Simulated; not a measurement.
# Bi2YIO4, PBEsol: a self-consistent calculation at fixed positions

Program: an electronic-structure code (development build), plane waves with its own PAW datasets. The cell is strained, with displaced atoms. It was generated, and needn't be a real material.

## Input

Lengths are in Å, energies in eV and positions fractional. Keys for the starting density, mixing and convergence are left out.

```yaml
crystal:
  lattice:
    - [3.920676, -0.058584, -0.045689]
    - [-0.058584, 3.671362, -0.013926]
    - [-0.111969, -0.034128, 9.496979]
  atoms:
    - { symbol: Bi, position: [0.493575, 0.506382, 0.736791] }
    - { symbol: Bi, position: [0.515142, 0.474486, 0.260938] }
    - { symbol: "Y", position: [0.016049, 0.932011, 0.006128] }
    - { symbol: I, position: [0.022742, 0.961796, 0.470808] }
    - { symbol: O, position: [0.491345, 0.012817, 0.849293] }
    - { symbol: O, position: [0.014969, 0.455354, 0.842194] }
    - { symbol: O, position: [0.516049, 0.975465, 0.168539] }
    - { symbol: O, position: [0.003914, 0.463868, 0.142181] }
kpoints:
  mp_grid: { grid: [5, 5, 2], shift: [0.5, 0.5, 0.0] }
magnetization:
  spin_polarized: false
scf:
  occupations: { method: fermi_dirac, width: 0.0153 }
  lower_state_search: "off"
hamiltonian:
  pseudopotentials: { kind: paw }
  xc: pbesol
basis:
  ecutwfc: 420
```

## Result

- Free energy: -37959.0144 eV per cell, -4744.8768 eV per atom (its zero depends on the PAW datasets)
- Energy extrapolated to zero smearing: -37959.0144 eV per cell
- Valence electrons: 82
- k-points at the start of the run: 26
- Spin: not polarised

Electrons near each atom are the smooth valence density's integral over a sphere (radii in Å: Bi 1.40, Y 1.40, I 1.40, O 0.95). The spheres may overlap, only waves up to 11 Å⁻¹ are summed, and the values aren't ionic charges.

| Atom | Electrons |
|---|---|
| Bi 1 | 12.91 |
| Bi 2 | 13.05 |
| Y 3 | 8.97 |
| I 4 | 15.15 |
| O 5 | 5.72 |
| O 6 | 5.70 |
| O 7 | 5.80 |
| O 8 | 5.73 |

Long-wave Fourier components of the smooth valence density, as the integral over the cell of the density times exp(-iG·r), in electrons:

| h k l | d, Å | Re | Im |
|---|---|---|---|
| 0 0 1 | 9.495 | 5.26 | -3.34 |
| 0 0 2 | 4.747 | -9.46 | 4.17 |
| 1 0 0 | 3.918 | -0.63 | -2.27 |
| 0 1 0 | 3.670 | -1.07 | 2.19 |
| 1 0 -1 | 3.653 | -4.87 | 2.52 |
| 1 0 1 | 3.592 | -1.11 | -1.07 |
| 0 1 -1 | 3.432 | -4.18 | 1.42 |
| 0 1 1 | 3.414 | -4.05 | -4.12 |
| 0 0 3 | 3.165 | -17.6 | -5.88 |
| 1 0 -2 | 3.058 | 30.4 | -5.06 |
| 1 0 2 | 2.988 | 32.2 | 0.42 |
| 0 1 -2 | 2.915 | 26.8 | 1.55 |
| 0 1 2 | 2.893 | 27.9 | 9.65 |
| 1 -1 0 | 2.721 | 10.1 | -3.94 |

This state isn't known to be the ground state.
